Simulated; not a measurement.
# Cs2SbAgCl6, PBE: a self-consistent calculation at fixed positions

Program: an electronic-structure code (development build), plane waves with its own PAW datasets. The cell is strained, with displaced atoms. It was generated, and needn't be a real material.

## Input

Lengths are in Å, energies in eV and positions fractional. Keys for the starting density, mixing and convergence are left out.

```yaml
crystal:
  lattice:
    - [0.019271, 5.697386, 5.466547]
    - [5.394096, 0.147859, 5.337959]
    - [5.37635, 5.551052, 0.165605]
  atoms:
    - { symbol: Cs, position: [0.244093, 0.217477, 0.283471] }
    - { symbol: Cs, position: [0.729992, 0.808904, 0.751523] }
    - { symbol: Sb, position: [0.018114, 0.022486, 0.983044] }
    - { symbol: Ag, position: [0.442882, 0.514757, 0.527854] }
    - { symbol: Cl, position: [0.786476, 0.21626, 0.256216] }
    - { symbol: Cl, position: [0.186886, 0.818707, 0.23777] }
    - { symbol: Cl, position: [0.205623, 0.785196, 0.769868] }
    - { symbol: Cl, position: [0.726126, 0.281908, 0.756979] }
    - { symbol: Cl, position: [0.275774, 0.257117, 0.737621] }
    - { symbol: Cl, position: [0.842652, 0.72611, 0.174734] }
kpoints:
  mp_grid: { grid: [3, 3, 3], shift: [0.0, 0.5, 0.5] }
magnetization:
  spin_polarized: false
scf:
  occupations: { method: fermi_dirac }
  lower_state_search: "off"
hamiltonian:
  pseudopotentials: { kind: paw }
  xc: pbe
basis:
  ecutwfc: 420
```

## Result

- Free energy: -31904.9592 eV per cell, -3190.4959 eV per atom (its zero depends on the PAW datasets)
- Energy extrapolated to zero smearing: -31904.9591 eV per cell
- Valence electrons: 94
- k-points at the start of the run: 14
- Spin: not polarised

Electrons near each atom are the smooth valence density's integral over a sphere (radii in Å: Cs 1.40, Sb 1.40, Ag 1.40, Cl 1.28). The spheres may overlap, only waves up to 11 Å⁻¹ are summed, and the values aren't ionic charges.

| Atom | Electrons |
|---|---|
| Cs 1 | 6.68 |
| Cs 2 | 6.68 |
| Sb 3 | 13.03 |
| Ag 4 | 17.94 |
| Cl 5 | 6.24 |
| Cl 6 | 6.28 |
| Cl 7 | 6.28 |
| Cl 8 | 6.18 |
| Cl 9 | 6.33 |
| Cl 10 | 6.22 |

Long-wave Fourier components of the smooth valence density, as its integral over the cell times exp(-iG·r), in electrons:

| h k l | d, Å | Re | Im |
|---|---|---|---|
| 1 1 1 | 6.376 | -6.40 | -3.09 |
| 1 0 0 | 6.345 | 2.98 | -7.74 |
| 0 1 0 | 6.150 | 2.09 | -1.17 |
| 0 0 1 | 6.122 | -1.92 | 5.14 |
| 1 0 1 | 5.544 | 28.2 | -1.75 |
| 0 1 1 | 5.375 | 26.5 | -1.36 |
| 1 1 0 | 5.314 | 27.8 | 4.60 |
| 2 1 1 | 3.944 | 24.0 | 4.65 |
| 1 -1 0 | 3.859 | 24.1 | -0.90 |
| 1 1 2 | 3.859 | 23.8 | -0.13 |
| 1 2 1 | 3.792 | 22.7 | -7.06 |
| 1 0 -1 | 3.766 | 24.3 | 13.3 |
| 0 1 -1 | 3.736 | 23.8 | 4.48 |
| 2 1 2 | 3.374 | -7.90 | -5.45 |

This state isn't known to be the ground state.
